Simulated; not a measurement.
# KErS2, r2SCAN +U: a self-consistent calculation at fixed positions

Program: an electronic-structure code (development build), plane waves with its own PAW datasets. The cell is strained, with displaced atoms. It was generated, and needn't be a real material.

## Input

Lengths are in Å, energies in eV and positions fractional. Keys for the starting density, mixing and convergence are left out.

```yaml
crystal:
  lattice:
    - [1.994232, 3.423895, 0.030667]
    - [-1.916327, 3.378916, -0.014179]
    - [-1.860446, 1.128683, 7.126512]
  atoms:
    - { symbol: K, position: [0.060887, 0.935318, 0.981645] }
    - { symbol: Er, position: [0.491634, 0.003689, 0.510687] }
    - { symbol: S, position: [0.19283, 0.528956, 0.705545] }
    - { symbol: S, position: [0.737474, 0.492553, 0.27642] }
kpoints:
  mp_grid: { grid: [5, 6, 3], shift: [0.0, 0.0, 0.0] }
magnetization:
  spin_polarized: true
scf:
  occupations: { method: fermi_dirac }
hamiltonian:
  pseudopotentials: { kind: paw }
  xc: r2scan
  hubbard:
    projectors: all-electron-ortho-atomic
    sites: [{ species: Er, l: f, u_eff: 5.11 }]
basis:
  ecutwfc: 500
```

## Result

- Free energy: -15461.7469 eV per cell, -3865.4367 eV per atom (its zero depends on the PAW datasets)
- Energy extrapolated to zero smearing: -15461.7469 eV per cell
- Valence electrons: 43
- k-points at the start of the run: 46
- Spin: collinear
- Total spin moment of the cell: about 3.0 μB

Electrons near each atom are the smooth valence density's integral over a sphere (radii in Å: K 1.40, Er 1.40, S 1.32). The spheres may overlap, only waves up to 11 Å⁻¹ are summed, and the values aren't ionic charges. The spin moments are the program's own, from other spheres that don't overlap.

| Atom | Electrons | Spin moment, μB |
|---|---|---|
| K 1 | 7.93 | 0.00 |
| Er 2 | 19.78 | 3.00 |
| S 3 | 5.54 | -0.01 |
| S 4 | 5.39 | -0.02 |

Eigenvalues of the Hubbard occupation matrices (spin up; spin down):

- Er 2 4f: 1.00 1.00 1.00 1.00 1.00 1.00 1.00; 0.00 0.01 0.01 1.00 1.00 1.00 1.00

Long-wave Fourier components of the smooth valence density, as the integral over the cell of the density times exp(-iG·r), in electrons:

| h k l | d, Å | Re | Im |
|---|---|---|---|
| 0 0 1 | 7.145 | -14.4 | 2.03 |
| 0 0 2 | 3.572 | 15.1 | -1.51 |
| 1 0 0 | 3.392 | -9.26 | -2.72 |
| 1 1 0 | 3.356 | -9.92 | -0.32 |
| 0 1 1 | 3.307 | -9.64 | 4.08 |
| 1 1 1 | 3.246 | 14.6 | -1.07 |
| 1 0 -1 | 3.240 | 13.6 | -1.80 |
| 0 1 0 | 3.219 | 13.9 | 2.19 |
| 1 0 1 | 2.914 | 23.5 | -0.17 |
| 1 1 -1 | 2.865 | 23.6 | 1.38 |
| 0 1 2 | 2.822 | 22.0 | 0.89 |
| 1 1 2 | 2.670 | -6.90 | 3.03 |
| 0 1 -1 | 2.665 | -7.46 | 0.55 |
| 1 0 -2 | 2.646 | -7.97 | -4.85 |

This state isn't known to be the ground state. An open f shell has many self-consistent states, and a run often ends in a higher one.
